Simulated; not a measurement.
# Ni2Ga4Nd2, r2SCAN: a self-consistent calculation at fixed positions

Program: an electronic-structure code (development build), plane waves with its own PAW datasets. The cell is strained, with displaced atoms. It was generated, and needn't be a real material.

## Input

Lengths are in Å, energies in eV and positions fractional. Keys for the starting density, mixing and convergence are left out.

```yaml
crystal:
  lattice:
    - [4.211257, 0.016425, -0.083532]
    - [2.07122, -8.666624, -0.098554]
    - [0.082356, -0.026726, -4.066491]
  atoms:
    - { symbol: Ni, position: [0.438159, 0.172492, 0.493909] }
    - { symbol: Ni, position: [0.57857, 0.834868, 0.505315] }
    - { symbol: Ga, position: [0.999962, 0.00724, 0.502592] }
    - { symbol: Nd, position: [0.131662, 0.716263, 0.002231] }
    - { symbol: Nd, position: [0.890956, 0.262438, 0.997117] }
    - { symbol: Ga, position: [0.295233, 0.41826, 0.485107] }
    - { symbol: Ga, position: [0.700814, 0.583124, 0.533187] }
    - { symbol: Ga, position: [0.512426, 0.995812, 0.995793] }
kpoints:
  mp_grid: { grid: [5, 2, 5], shift: [0.5, 0.0, 0.0] }
magnetization:
  spin_polarized: false
scf:
  occupations: { method: fermi_dirac }
  lower_state_search: standard
hamiltonian:
  pseudopotentials: { kind: paw }
  xc: r2scan
basis:
  ecutwfc: 500
```

## Result

- Free energy: -41541.0353 eV per cell, -5192.6294 eV per atom (its zero depends on the PAW datasets)
- Energy extrapolated to zero smearing: -41540.6507 eV per cell
- Valence electrons: 116
- k-points at the start of the run: 26
- Spin: not polarised

Electrons near each atom are the smooth valence density's integral over a sphere (radii in Å: Ni 1.38, Ga 1.40, Nd 1.40). The spheres may overlap, only waves up to 11 Å⁻¹ are summed, and the values aren't ionic charges.

| Atom | Electrons |
|---|---|
| Ni 1 | 17.96 |
| Ni 2 | 17.90 |
| Ga 3 | 12.23 |
| Nd 4 | 11.53 |
| Nd 5 | 11.55 |
| Ga 6 | 12.41 |
| Ga 7 | 12.37 |
| Ga 8 | 12.24 |

Long-wave Fourier components of the smooth valence density, as its integral over the cell times exp(-iG·r), in electrons:

| h k l | d, Å | Re | Im |
|---|---|---|---|
| 0 1 0 | 8.674 | 16.5 | -0.78 |
| 0 2 0 | 4.337 | -1.91 | -2.17 |
| 1 0 0 | 4.098 | -21.0 | 1.30 |
| 1 1 0 | 4.082 | -19.3 | 1.87 |
| 0 0 1 | 4.064 | -33.7 | 1.61 |
| 0 1 1 | 3.699 | -1.73 | 0.34 |
| 0 1 -1 | 3.661 | 2.65 | 1.48 |
| 1 -1 0 | 3.416 | 0.63 | 3.40 |
| 1 2 0 | 3.389 | 2.94 | -1.75 |
| 0 2 1 | 2.985 | -5.57 | -0.13 |
| 0 2 -1 | 2.946 | -8.34 | -1.96 |
| 1 1 1 | 2.943 | 18.5 | -1.21 |
| 1 0 1 | 2.939 | 17.6 | -1.34 |
| 0 3 0 | 2.891 | -4.36 | 2.42 |

This state isn't known to be the ground state.
